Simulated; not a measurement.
# Cs2La2Cd2Te6, r2SCAN: a self-consistent calculation at fixed positions

Program: an electronic-structure code (development build), plane waves with its own PAW datasets. The cell is a slab in vacuum. It was generated, and needn't be a real material.

## Input

Lengths are in Å, energies in eV and positions fractional. Keys for the starting density, mixing and convergence are left out.

```yaml
crystal:
  lattice:
    - [4.628468, 0.0, 0.0]
    - [-0.020837, -12.202248, 0.0]
    - [0.0, 0.0, 23.91001101]
  atoms:
    - { symbol: Cs, position: [0.129793, 0.717357, 0.45158459] }
    - { symbol: Cs, position: [0.666022, 0.257874, 0.42539798] }
    - { symbol: La, position: [0.615336, 0.511264, 0.59162156] }
    - { symbol: La, position: [0.68842, 0.026279, 0.61688895] }
    - { symbol: Cd, position: [0.10969, 0.777362, 0.63822934] }
    - { symbol: Cd, position: [0.178178, 0.248755, 0.56298448] }
    - { symbol: Te, position: [0.646441, 0.742739, 0.56740644] }
    - { symbol: Te, position: [0.682428, 0.252051, 0.64450037] }
    - { symbol: Te, position: [0.67067, 0.534827, 0.35985621] }
    - { symbol: Te, position: [0.100132, 0.030863, 0.52220372] }
    - { symbol: Te, position: [0.147393, 0.460365, 0.51326627] }
    - { symbol: Te, position: [0.591158, 0.960766, 0.35549963] }
kpoints:
  mp_grid: { grid: [4, 2, 1], shift: [0.5, 0.5, 0.0] }
magnetization:
  spin_polarized: false
scf:
  occupations: { method: fermi_dirac, width: 0.0191 }
  lower_state_search: "off"
hamiltonian:
  pseudopotentials: { kind: paw }
  xc: r2scan
efield:
  axis: 3
  dipole_correction: true
basis:
  ecutwfc: 500
```

## Result

- Free energy: -82412.2334 eV per cell, -6867.6861 eV per atom (its zero depends on the PAW datasets)
- Energy extrapolated to zero smearing: -82412.2187 eV per cell
- Valence electrons: 176
- k-points at the start of the run: 4
- Spin: not polarised

Electrons near each atom are the smooth valence density's integral over a sphere (radii in Å: Cs 1.40, La 1.40, Cd 1.40, Te 1.40). The spheres may overlap, only waves up to 11 Å⁻¹ are summed, and the values aren't ionic charges.

| Atom | Electrons |
|---|---|
| Cs 1 | 6.70 |
| Cs 2 | 6.67 |
| La 3 | 8.22 |
| La 4 | 8.19 |
| Cd 5 | 18.68 |
| Cd 6 | 18.67 |
| Te 7 | 14.26 |
| Te 8 | 14.23 |
| Te 9 | 13.93 |
| Te 10 | 14.13 |
| Te 11 | 14.22 |
| Te 12 | 13.88 |

Long-wave Fourier components of the smooth valence density, as its integral over the cell times exp(-iG·r), in electrons:

| h k l | d, Å | Re | Im |
|---|---|---|---|
| 0 0 1 | 23.910 | -140 | 26.9 |
| 0 1 0 | 12.202 | 0.51 | -0.83 |
| 0 0 2 | 11.955 | 56.9 | -44.0 |
| 0 1 1 | 10.869 | 6.09 | 8.10 |
| 0 1 -1 | 10.869 | -2.68 | -1.32 |
| 0 1 2 | 8.540 | -11.7 | -15.4 |
| 0 1 -2 | 8.540 | -0.57 | -2.60 |
| 0 0 3 | 7.970 | 17.9 | 46.8 |
| 0 1 3 | 6.673 | 12.2 | 17.3 |
| 0 1 -3 | 6.673 | 4.34 | 8.95 |
| 0 2 0 | 6.101 | -9.53 | 1.21 |
| 0 0 4 | 5.978 | -44.0 | -38.0 |
| 0 2 1 | 5.912 | 5.49 | -38.3 |
| 0 2 -1 | 5.912 | 8.91 | 39.2 |

This state isn't known to be the ground state.
